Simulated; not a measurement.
# Zn4Tl4Sb4, r2SCAN +U: a self-consistent calculation at fixed positions

Program: an electronic-structure code (development build), plane waves with its own PAW datasets. The cell is a known structure type with other elements put in, then strained and with its atoms displaced. It was generated, and needn't be a real material.

## Input

Lengths are in Å, energies in eV and positions fractional. Keys for the starting density, mixing and convergence are left out.

```yaml
crystal:
  lattice:
    - [8.049544, -0.03444, -0.056877]
    - [-0.020575, 4.809353, 0.059599]
    - [-0.059221, 0.103875, 8.209946]
  atoms:
    - { symbol: Zn, position: [0.832408, 0.762924, 0.415444] }
    - { symbol: Zn, position: [0.67672, 0.288195, 0.926841] }
    - { symbol: Zn, position: [0.338121, 0.713866, 0.084992] }
    - { symbol: Zn, position: [0.16698, 0.316837, 0.563763] }
    - { symbol: Tl, position: [0.500123, 0.761486, 0.660161] }
    - { symbol: Tl, position: [0.991603, 0.256658, 0.176984] }
    - { symbol: Tl, position: [0.006927, 0.876363, 0.807099] }
    - { symbol: Tl, position: [0.512553, 0.264782, 0.348319] }
    - { symbol: Sb, position: [0.703085, 0.777678, 0.05086] }
    - { symbol: Sb, position: [0.784063, 0.229871, 0.579435] }
    - { symbol: Sb, position: [0.197368, 0.695917, 0.454649] }
    - { symbol: Sb, position: [0.290887, 0.240108, 0.905149] }
kpoints:
  mp_grid: { grid: [3, 4, 3], shift: [0.5, 0.5, 0.0] }
magnetization:
  spin_polarized: false
scf:
  occupations: { method: methfessel_paxton, width: 0.0163 }
  lower_state_search: "off"
hamiltonian:
  pseudopotentials: { kind: paw }
  xc: r2scan
  hubbard:
    projectors: all-electron-ortho-atomic
    sites: [{ species: Zn, l: d, u_eff: 6.77 }]
basis:
  ecutwfc: 500
```

## Result

- Free energy: -85130.0510 eV per cell, -7094.1709 eV per atom (its zero depends on the PAW datasets)
- Energy extrapolated to zero smearing: -85130.0510 eV per cell
- Valence electrons: 160
- k-points at the start of the run: 18
- Spin: not polarised

Electrons near each atom are the smooth valence density's integral over a sphere (radii in Å: Zn 1.40, Tl 1.40, Sb 1.40). The spheres may overlap, only waves up to 11 Å⁻¹ are summed, and the values aren't ionic charges.

| Atom | Electrons |
|---|---|
| Zn 1 | 11.05 |
| Zn 2 | 11.14 |
| Zn 3 | 10.97 |
| Zn 4 | 11.67 |
| Tl 5 | 11.27 |
| Tl 6 | 11.21 |
| Tl 7 | 11.29 |
| Tl 8 | 11.27 |
| Sb 9 | 13.14 |
| Sb 10 | 13.17 |
| Sb 11 | 13.50 |
| Sb 12 | 13.10 |

Eigenvalues of the Hubbard occupation matrices (for one spin):

- Zn 1 3d: 1.00 1.00 1.00 1.00 1.00
- Zn 2 3d: 1.00 1.00 1.00 1.00 1.00
- Zn 3 3d: 1.00 1.00 1.00 1.00 1.00
- Zn 4 3d: 0.99 1.00 1.00 1.00 1.00

Long-wave Fourier components of the smooth valence density, as its integral over the cell times exp(-iG·r), in electrons:

| h k l | d, Å | Re | Im |
|---|---|---|---|
| 0 0 1 | 8.207 | -4.86 | 4.91 |
| 1 0 0 | 8.049 | 0.18 | 1.83 |
| 1 0 -1 | 5.788 | -13.2 | 3.13 |
| 1 0 1 | 5.707 | -8.35 | 2.58 |
| 0 1 0 | 4.808 | -1.33 | -2.70 |
| 0 1 1 | 4.194 | 12.2 | 6.24 |
| 1 -1 0 | 4.143 | 3.84 | 12.0 |
| 1 1 0 | 4.113 | 6.48 | 7.19 |
| 0 1 -1 | 4.104 | -0.26 | -8.24 |
| 0 0 2 | 4.104 | 31.0 | 0.24 |
| 2 0 0 | 4.024 | -21.6 | -3.19 |
| 1 -1 -1 | 3.742 | 11.1 | -7.21 |
| 1 1 1 | 3.698 | -0.19 | -7.34 |
| 1 0 -2 | 3.677 | -6.36 | 1.19 |

This state isn't known to be the ground state.
